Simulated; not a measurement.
# Li4FeSi2O8, PBE: a self-consistent calculation at fixed positions

Program: an electronic-structure code (development build), plane waves with its own PAW datasets. The cell is a crystal's, with a point defect. It was generated, and needn't be a real material.

## Input

Lengths are in Å, energies in eV and positions fractional. Keys for the starting density, mixing and convergence are left out.

```yaml
crystal:
  lattice:
    - [6.15316, 0.003949, -0.001177]
    - [0.003366, 5.304517, -0.022985]
    - [-0.000932, -0.021356, 4.892501]
  atoms:
    - { symbol: Li, position: [0.232911, 0.343747, 0.032642] }
    - { symbol: Li, position: [0.251954, 0.669281, 0.512664] }
    - { symbol: Li, position: [0.771948, 0.302412, 0.012911] }
    - { symbol: Li, position: [0.74667, 0.642399, 0.483037] }
    - { symbol: Fe, position: [0.987988, 0.198288, 0.541273] }
    - { symbol: Si, position: [0.99019, 0.813186, 0.990729] }
    - { symbol: Si, position: [0.494032, 0.163254, 0.486486] }
    - { symbol: O, position: [0.235889, 0.674883, 0.914413] }
    - { symbol: O, position: [0.2627, 0.347166, 0.363442] }
    - { symbol: O, position: [0.804366, 0.7029, 0.885248] }
    - { symbol: O, position: [0.693655, 0.307861, 0.36119] }
    - { symbol: O, position: [0.002038, 0.107584, 0.882098] }
    - { symbol: O, position: [0.491437, 0.886987, 0.424301] }
    - { symbol: O, position: [0.512846, 0.187931, 0.823231] }
    - { symbol: O, position: [0.011656, 0.834287, 0.375444] }
kpoints:
  mp_grid: { grid: [3, 4, 4], shift: [0.5, 0.5, 0.0] }
magnetization:
  spin_polarized: false
scf:
  occupations: { method: fermi_dirac }
  lower_state_search: "off"
hamiltonian:
  pseudopotentials: { kind: paw }
  xc: pbe
basis:
  ecutwfc: 420
```

## Result

- Free energy: -11115.3996 eV per cell, -741.0266 eV per atom (its zero depends on the PAW datasets)
- Energy extrapolated to zero smearing: -11115.2029 eV per cell
- Valence electrons: 84
- k-points at the start of the run: 24
- Spin: not polarised

Electrons near each atom are the smooth valence density's integral over a sphere (radii in Å: Li 1.40, Fe 1.40, Si 1.40, O 0.95). The spheres may overlap, only waves up to 11 Å⁻¹ are summed, and the values aren't ionic charges.

| Atom | Electrons |
|---|---|
| Li 1 | 4.52 |
| Li 2 | 4.12 |
| Li 3 | 4.06 |
| Li 4 | 3.51 |
| Fe 5 | 15.95 |
| Si 6 | 7.42 |
| Si 7 | 7.44 |
| O 8 | 5.67 |
| O 9 | 5.72 |
| O 10 | 5.98 |
| O 11 | 5.87 |
| O 12 | 5.88 |
| O 13 | 5.85 |
| O 14 | 5.69 |
| O 15 | 5.63 |

Long-wave Fourier components of the smooth valence density, as its integral over the cell times exp(-iG·r), in electrons:

| h k l | d, Å | Re | Im |
|---|---|---|---|
| 1 0 0 | 6.153 | 14.6 | 0.13 |
| 0 1 0 | 5.304 | 6.04 | -12.7 |
| 0 0 1 | 4.892 | -13.6 | 3.16 |
| 1 1 0 | 4.020 | 6.76 | -0.46 |
| 1 -1 0 | 4.015 | 2.15 | 5.29 |
| 1 0 -1 | 3.830 | -1.31 | -4.62 |
| 1 0 1 | 3.829 | -4.57 | 3.48 |
| 0 1 -1 | 3.612 | -6.08 | 6.20 |
| 0 1 1 | 3.581 | -4.14 | 13.1 |
| 1 1 -1 | 3.116 | -3.90 | 10.4 |
| 1 -1 1 | 3.113 | -1.91 | -8.13 |
| 1 1 1 | 3.096 | 1.18 | 11.6 |
| 1 -1 -1 | 3.094 | 2.53 | -10.3 |
| 2 0 0 | 3.077 | 7.70 | 0.77 |

This state isn't known to be the ground state.
